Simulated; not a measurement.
# Au8Li16Sb8, a composed functional: a self-consistent calculation at fixed positions

Program: an electronic-structure code (development build), plane waves with its own PAW datasets. The cell is strained, with displaced atoms. It was generated, and needn't be a real material.

## Input

Lengths are in Å, energies in eV and positions fractional. Keys for the starting density, mixing and convergence are left out.

```yaml
crystal:
  lattice:
    - [-6.436906, 3.436869, 3.223953]
    - [3.344214, -3.342018, 6.604576]
    - [6.457691, 6.761304, 0.154003]
  atoms:
    - { symbol: Au, position: [0.354508, 0.568549, 0.833017] }
    - { symbol: Au, position: [0.370268, 0.565008, 0.340324] }
    - { symbol: Au, position: [0.391403, 0.04765, 0.129065] }
    - { symbol: Au, position: [0.339855, 0.059842, 0.607901] }
    - { symbol: Au, position: [0.8657, 0.297779, 0.461827] }
    - { symbol: Au, position: [0.89067, 0.331743, 0.980687] }
    - { symbol: Au, position: [0.867088, 0.820776, 0.216666] }
    - { symbol: Au, position: [0.882212, 0.793362, 0.738128] }
    - { symbol: Li, position: [0.268973, 0.373714, 0.575697] }
    - { symbol: Li, position: [0.221001, 0.359082, 0.052526] }
    - { symbol: Li, position: [0.264433, 0.889774, 0.311494] }
    - { symbol: Li, position: [0.256766, 0.864314, 0.829658] }
    - { symbol: Li, position: [0.755639, 0.092823, 0.183612] }
    - { symbol: Li, position: [0.768832, 0.162639, 0.717842] }
    - { symbol: Li, position: [0.737809, 0.63052, 0.936291] }
    - { symbol: Li, position: [0.748706, 0.633288, 0.447435] }
    - { symbol: Sb, position: [0.992812, 0.029582, 0.993712] }
    - { symbol: Sb, position: [0.024106, 0.023614, 0.503545] }
    - { symbol: Sb, position: [0.021509, 0.489472, 0.747208] }
    - { symbol: Sb, position: [0.998765, 0.476574, 0.250863] }
    - { symbol: Sb, position: [0.496082, 0.769073, 0.128322] }
    - { symbol: Sb, position: [0.499048, 0.757118, 0.627692] }
    - { symbol: Sb, position: [0.522207, 0.249723, 0.373913] }
    - { symbol: Sb, position: [0.514292, 0.242322, 0.887113] }
    - { symbol: Li, position: [0.09242, 0.176259, 0.26739] }
    - { symbol: Li, position: [0.126541, 0.187933, 0.78126] }
    - { symbol: Li, position: [0.120755, 0.712563, 0.05012] }
    - { symbol: Li, position: [0.131069, 0.663086, 0.536889] }
    - { symbol: Li, position: [0.636897, 0.948361, 0.392665] }
    - { symbol: Li, position: [0.630112, 0.949608, 0.906951] }
    - { symbol: Li, position: [0.624492, 0.456286, 0.674113] }
    - { symbol: Li, position: [0.646343, 0.437222, 0.171585] }
kpoints:
  mp_grid: { grid: [3, 3, 2], shift: [0.0, 0.5, 0.5] }
magnetization:
  spin_polarized: false
scf:
  occupations: { method: cold, width: 0.0161 }
  lower_state_search: "off"
hamiltonian:
  pseudopotentials: { kind: paw }
  xc: { exchange: { rpw86: 0.23, slater: 0.77 }, correlation: pbe }
basis:
  ecutwfc: 420
```

## Result

- Free energy: -156939.0964 eV per cell, -4904.3468 eV per atom (its zero depends on the PAW datasets)
- Energy extrapolated to zero smearing: -156939.0964 eV per cell
- Valence electrons: 320
- k-points at the start of the run: 9
- Spin: not polarised

Electrons near each atom are the smooth valence density's integral over a sphere (radii in Å: Au 1.40, Li 1.40, Sb 1.40). The spheres may overlap, only waves up to 11 Å⁻¹ are summed, and the values aren't ionic charges.

| Atom | Electrons |
|---|---|
| Au 1 | 17.90 |
| Au 2 | 17.78 |
| Au 3 | 17.95 |
| Au 4 | 17.92 |
| Au 5 | 17.93 |
| Au 6 | 17.95 |
| Au 7 | 17.79 |
| Au 8 | 17.77 |
| Li 9 | 2.70 |
| Li 10 | 2.73 |
| Li 11 | 2.78 |
| Li 12 | 2.71 |
| Li 13 | 2.85 |
| Li 14 | 2.66 |
| Li 15 | 2.67 |
| Li 16 | 2.58 |
| Sb 17 | 13.18 |
| Sb 18 | 13.27 |
| Sb 19 | 13.23 |
| Sb 20 | 13.20 |
| Sb 21 | 13.22 |
| Sb 22 | 13.11 |
| Sb 23 | 13.19 |
| Sb 24 | 13.11 |
| Li 25 | 2.83 |
| Li 26 | 2.80 |
| Li 27 | 2.63 |
| Li 28 | 2.69 |
| Li 29 | 2.73 |
| Li 30 | 2.76 |
| Li 31 | 2.65 |
| Li 32 | 2.70 |

Long-wave Fourier components of the smooth valence density, as the integral over the cell of the density times exp(-iG·r), in electrons:

| h k l | d, Å | Re | Im |
|---|---|---|---|
| 0 0 1 | 9.071 | 2.17 | -2.95 |
| 0 1 0 | 7.980 | 2.76 | -4.29 |
| 1 0 0 | 7.611 | 4.85 | -3.10 |
| 1 0 -1 | 6.685 | -5.55 | 0.47 |
| 0 1 -1 | 6.130 | 4.73 | 8.86 |
| 1 -1 0 | 6.104 | -9.35 | 9.30 |
| 0 1 1 | 5.862 | -3.96 | -3.21 |
| 1 -1 -1 | 5.489 | -7.64 | -1.67 |
| 1 0 1 | 5.237 | 9.72 | 11.1 |
| 1 1 0 | 5.057 | -0.77 | -9.51 |
| 1 1 -1 | 4.824 | -4.87 | 4.94 |
| 1 -1 1 | 4.725 | -1.87 | 9.18 |
| 0 0 2 | 4.535 | -13.3 | -0.56 |
| 1 0 -2 | 4.394 | 14.6 | 3.78 |

This state isn't known to be the ground state.
